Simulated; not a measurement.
# BaTiO3, a composed functional: a self-consistent calculation at fixed positions

Program: an electronic-structure code (development build), plane waves with its own PAW datasets. The cell matches entry 1513252 of the Crystallography Open Database, at 0.983 times its volume per atom.

## Input

Lengths are in Å, energies in eV and positions fractional. Keys for the starting density, mixing and convergence are left out.

```yaml
crystal:
  lattice:
    - [3.96722835, 0.0, 0.0]
    - [0.0, 3.96722835, 0.0]
    - [0.0, 0.0, 4.01763268]
  atoms:
    - { symbol: Ba, position: [0.0, 0.0, 0.0] }
    - { symbol: Ti, position: [0.5, 0.5, 0.476], spin: 1.0 }
    - { symbol: O, position: [0.5, 0.5, 0.043] }
    - { symbol: O, position: [0.0, 0.5, 0.533] }
    - { symbol: O, position: [0.5, 0.0, 0.533] }
kpoints:
  mp_grid: { grid: [3, 3, 3], shift: [0, 0, 0] }
magnetization:
  spin_polarized: true
scf:
  occupations: { method: fermi_dirac, width: 0.0208 }
hamiltonian:
  pseudopotentials: { kind: paw }
  xc: { exchange: pbesol, correlation: pbesol, exx: { coeff: 0.442 } }
basis:
  ecutwfc: 420
```

## Result

The hybrid ran on the mesh above. Its free energy and density were then corrected to a 5×5×5 mesh, by adding the change that a PBEsol run showed between the two meshes.

- Free energy: -10100.3254 eV per cell, -2020.0651 eV per atom (its zero depends on the PAW datasets)
- Valence electrons: 40
- k-points at the start of the run: 6
- Spin: collinear, with every site's spin moment under 0.01 μB

Electrons near each atom are the smooth valence density's integral over a sphere (radii in Å: Ba 1.40, Ti 1.40, O 0.95). The spheres may overlap, only waves up to 11 Å⁻¹ are summed, and the values aren't ionic charges.

| Atom | Electrons |
|---|---|
| Ba 1 | 7.42 |
| Ti 2 | 11.96 |
| O 3 | 5.83 |
| O 4 | 5.78 |
| O 5 | 5.78 |

Long-wave Fourier components of the smooth valence density, as its integral over the cell times exp(-iG·r), in electrons:

| h k l | d, Å | Re | Im |
|---|---|---|---|
| 0 0 1 | 4.018 | -8.40 | -0.55 |
| 0 1 0 | 3.967 | -8.43 | 0.00 |
| 1 0 0 | 3.967 | -8.43 | 0.00 |
| 0 1 1 | 2.823 | 5.45 | 2.22 |
| 0 1 -1 | 2.823 | 5.45 | -2.22 |
| 1 0 1 | 2.823 | 5.45 | 2.22 |
| 1 0 -1 | 2.823 | 5.45 | -2.22 |
| 1 1 0 | 2.805 | 5.28 | 0.00 |
| 1 -1 0 | 2.805 | 5.28 | 0.00 |
| 1 1 1 | 2.300 | 6.92 | -3.35 |
| 1 1 -1 | 2.300 | 6.92 | 3.35 |
| 1 -1 1 | 2.300 | 6.92 | -3.35 |
| 1 -1 -1 | 2.300 | 6.92 | 3.35 |
| 0 0 2 | 2.009 | 13.7 | -2.72 |

This state isn't known to be the ground state.
